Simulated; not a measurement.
# S4GeRbCu2, a composed functional: a self-consistent calculation at fixed positions

Program: an electronic-structure code (development build), plane waves with its own PAW datasets. The cell is a known structure type with other elements put in, then strained and with its atoms displaced. It was generated, and needn't be a real material.

## Input

Lengths are in Å, energies in eV and positions fractional. Keys for the starting density, mixing and convergence are left out.

```yaml
crystal:
  lattice:
    - [0.029841, 5.664396, 0.022325]
    - [5.506217, 0.029841, -0.088236]
    - [2.852789, 2.825673, -5.373837]
  atoms:
    - { symbol: S, position: [0.391661, 0.410322, 0.748873] }
    - { symbol: S, position: [0.588341, 0.136015, 0.266225] }
    - { symbol: S, position: [0.875685, 0.865492, 0.742204] }
    - { symbol: S, position: [0.141855, 0.588608, 0.261187] }
    - { symbol: Ge, position: [0.499698, 0.490304, 0.003086] }
    - { symbol: Rb, position: [0.008013, 0.987677, 0.004954] }
    - { symbol: Cu, position: [0.731899, 0.253798, 0.528469] }
    - { symbol: Cu, position: [0.22592, 0.730591, 0.513908] }
kpoints:
  mp_grid: { grid: [4, 4, 4], shift: [0.0, 0.5, 0.0] }
magnetization:
  spin_polarized: false
scf:
  occupations: { method: fermi_dirac }
  lower_state_search: "off"
hamiltonian:
  pseudopotentials: { kind: paw }
  xc: { exchange: rpw86, correlation: pbe }
basis:
  ecutwfc: 420
```

## Result

- Free energy: -24602.9168 eV per cell, -3075.3646 eV per atom (its zero depends on the PAW datasets)
- Energy extrapolated to zero smearing: -24602.8251 eV per cell
- Valence electrons: 85
- k-points at the start of the run: 32
- Spin: not polarised

Electrons near each atom are the smooth valence density's integral over a sphere (radii in Å: S 1.32, Ge 1.40, Rb 1.40, Cu 1.40). The spheres may overlap, only waves up to 11 Å⁻¹ are summed, and the values aren't ionic charges.

| Atom | Electrons |
|---|---|
| S 1 | 5.50 |
| S 2 | 5.42 |
| S 3 | 5.43 |
| S 4 | 5.46 |
| Ge 5 | 13.20 |
| Rb 6 | 7.84 |
| Cu 7 | 18.49 |
| Cu 8 | 18.60 |

Long-wave Fourier components of the smooth valence density, as its integral over the cell times exp(-iG·r), in electrons:

| h k l | d, Å | Re | Im |
|---|---|---|---|
| 0 0 1 | 5.339 | -16.4 | 4.13 |
| 1 0 0 | 5.021 | -5.91 | -1.05 |
| 1 0 1 | 4.987 | -8.87 | 0.24 |
| 0 1 1 | 4.957 | -3.34 | -0.45 |
| 0 1 0 | 4.830 | -9.34 | -0.40 |
| 1 1 1 | 3.969 | -15.1 | 0.12 |
| 1 -1 0 | 3.926 | -15.2 | -3.70 |
| 1 1 2 | 3.212 | 43.1 | -14.1 |
| 1 -1 -1 | 3.207 | 43.8 | -5.86 |
| 1 1 0 | 3.159 | 43.3 | 17.4 |
| 1 -1 1 | 3.121 | 43.8 | 8.12 |
| 0 1 2 | 3.033 | -8.50 | 0.78 |
| 1 0 -1 | 3.025 | -3.59 | -0.55 |
| 1 0 2 | 3.002 | -1.17 | -0.43 |

This state isn't known to be the ground state.
